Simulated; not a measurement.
# Cl6B2, r2SCAN: a self-consistent calculation at fixed positions

Program: an electronic-structure code (development build), plane waves with its own PAW datasets. The cell matches entry 1511048 of the Crystallography Open Database, at 0.988 times its volume per atom.

## Input

Lengths are in Å, energies in eV and positions fractional. Keys for the starting density, mixing and convergence are left out.

```yaml
crystal:
  lattice:
    - [6.05512408, 0.0, 0.0]
    - [-3.02756204, 5.24388684, 0.0]
    - [0.0, 0.0, 6.52320111]
  atoms:
    - { symbol: Cl, position: [0.0455, 0.3763, 0.25] }
    - { symbol: Cl, position: [0.6692, 0.0455, 0.75] }
    - { symbol: Cl, position: [0.6237, 0.6692, 0.25] }
    - { symbol: Cl, position: [0.9545, 0.6237, 0.75] }
    - { symbol: Cl, position: [0.3308, 0.9545, 0.25] }
    - { symbol: Cl, position: [0.3763, 0.3308, 0.75] }
    - { symbol: B, position: [0.3333, 0.6667, 0.25] }
    - { symbol: B, position: [0.6666, 0.3333, 0.75] }
kpoints:
  mp_grid: { grid: [4, 4, 3], shift: [0.0, 0.0, 0.5] }
magnetization:
  spin_polarized: false
scf:
  occupations: { method: methfessel_paxton, width: 0.1679 }
  lower_state_search: "off"
hamiltonian:
  pseudopotentials: { kind: paw }
  xc: r2scan
basis:
  ecutwfc: 500
```

## Result

- Free energy: -6823.1622 eV per cell, -852.8953 eV per atom (its zero depends on the PAW datasets)
- Energy extrapolated to zero smearing: -6823.1622 eV per cell
- Valence electrons: 48
- k-points at the start of the run: 20
- Spin: not polarised

Electrons near each atom are the smooth valence density's integral over a sphere (radii in Å: Cl 1.28, B 1.15). The spheres may overlap, only waves up to 11 Å⁻¹ are summed, and the values aren't ionic charges.

| Atom | Electrons |
|---|---|
| Cl 1 | 6.35 |
| Cl 2 | 6.35 |
| Cl 3 | 6.35 |
| Cl 4 | 6.35 |
| Cl 5 | 6.35 |
| Cl 6 | 6.35 |
| B 7 | 3.45 |
| B 8 | 3.45 |

Long-wave Fourier components of the smooth valence density, as its integral over the cell times exp(-iG·r), in electrons:

| h k l | d, Å | Re | Im |
|---|---|---|---|
| 1 0 0 | 5.244 | -4.75 | 0.00 |
| 1 -1 0 | 5.244 | -4.75 | 0.00 |
| 0 1 0 | 5.244 | -4.75 | 0.00 |
| 1 0 1 | 4.087 | -7.43 | 0.00 |
| 1 0 -1 | 4.087 | 7.43 | 0.00 |
| 1 -1 1 | 4.087 | 7.43 | 0.00 |
| 1 -1 -1 | 4.087 | -7.43 | 0.00 |
| 0 1 1 | 4.087 | 7.43 | 0.00 |
| 0 1 -1 | 4.087 | -7.43 | 0.00 |
| 0 0 2 | 3.262 | -25.9 | 0.00 |
| 2 -1 0 | 3.028 | -7.28 | 0.00 |
| 1 1 0 | 3.028 | -7.28 | 0.00 |
| 1 -2 0 | 3.028 | -7.28 | 0.00 |
| 1 0 2 | 2.770 | 2.66 | 0.00 |

This state isn't known to be the ground state.
